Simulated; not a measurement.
# P2Eu2Au2, a composed functional: a self-consistent calculation at fixed positions

Program: an electronic-structure code (development build), plane waves with its own PAW datasets. The cell is strained, with displaced atoms. It was generated, and needn't be a real material.

## Input

Lengths are in Å, energies in eV and positions fractional. Keys for the starting density, mixing and convergence are left out.

```yaml
crystal:
  lattice:
    - [4.27057, 0.084861, 0.004277]
    - [-2.061793, 3.687881, 0.044003]
    - [0.008189, 0.102014, 8.188566]
  atoms:
    - { symbol: P, position: [0.311592, 0.628656, 0.238487], spin: 0.0 }
    - { symbol: P, position: [0.698844, 0.34664, 0.758249], spin: 0.0 }
    - { symbol: Eu, position: [0.029131, 0.945983, 0.980322], spin: 7.0 }
    - { symbol: Eu, position: [0.058094, 0.017878, 0.51984], spin: 7.0 }
    - { symbol: Au, position: [0.27846, 0.558823, 0.748887], spin: 0.0 }
    - { symbol: Au, position: [0.649986, 0.313523, 0.242873], spin: 0.0 }
kpoints:
  mp_grid: { grid: [5, 5, 3], shift: [0, 0, 0] }
magnetization:
  spin_polarized: true
scf:
  occupations: { method: fermi_dirac }
hamiltonian:
  pseudopotentials: { kind: paw }
  xc: { exchange: pbesol, correlation: pbesol, exx: { coeff: 0.4 } }
basis:
  ecutwfc: 420
```

## Result

- Free energy: -45065.2391 eV per cell, -7510.8732 eV per atom (its zero depends on the PAW datasets)
- Energy extrapolated to zero smearing: -45065.2388 eV per cell
- Valence electrons: 82
- k-points at the start of the run: 38
- Spin: collinear
- Total spin moment of the cell: about 14.0 μB

Electrons near each atom are the smooth valence density's integral over a sphere (radii in Å: P 1.39, Eu 1.40, Au 1.40). The spheres may overlap, only waves up to 11 Å⁻¹ are summed, and the values aren't ionic charges. The spin moments are the program's own, from other spheres that don't overlap.

| Atom | Electrons | Spin moment, μB |
|---|---|---|
| P 1 | 4.67 | -0.04 |
| P 2 | 5.02 | -0.04 |
| Eu 3 | 14.92 | 6.90 |
| Eu 4 | 14.90 | 6.88 |
| Au 5 | 18.29 | -0.01 |
| Au 6 | 18.07 | -0.02 |

Long-wave Fourier components of the smooth valence density, as its integral over the cell times exp(-iG·r), in electrons:

| h k l | d, Å | Re | Im |
|---|---|---|---|
| 0 0 1 | 8.187 | 1.24 | 3.78 |
| 0 0 2 | 4.093 | -11.2 | -1.65 |
| 1 0 0 | 3.769 | 9.79 | -8.62 |
| 0 1 0 | 3.727 | 0.79 | -5.48 |
| 1 -1 0 | 3.642 | 8.64 | -6.60 |
| 1 0 1 | 3.441 | 19.8 | 10.6 |
| 0 1 1 | 3.424 | -14.2 | 0.12 |
| 1 0 -1 | 3.406 | -19.5 | -5.65 |
| 0 1 -1 | 3.361 | 12.4 | 8.32 |
| 1 -1 -1 | 3.342 | 17.2 | -9.37 |
| 1 -1 1 | 3.314 | -20.1 | 2.99 |
| 1 0 2 | 2.792 | 26.4 | -2.20 |
| 0 1 2 | 2.791 | 32.0 | 8.71 |
| 1 0 -2 | 2.754 | 26.2 | -3.61 |

This state isn't known to be the ground state.
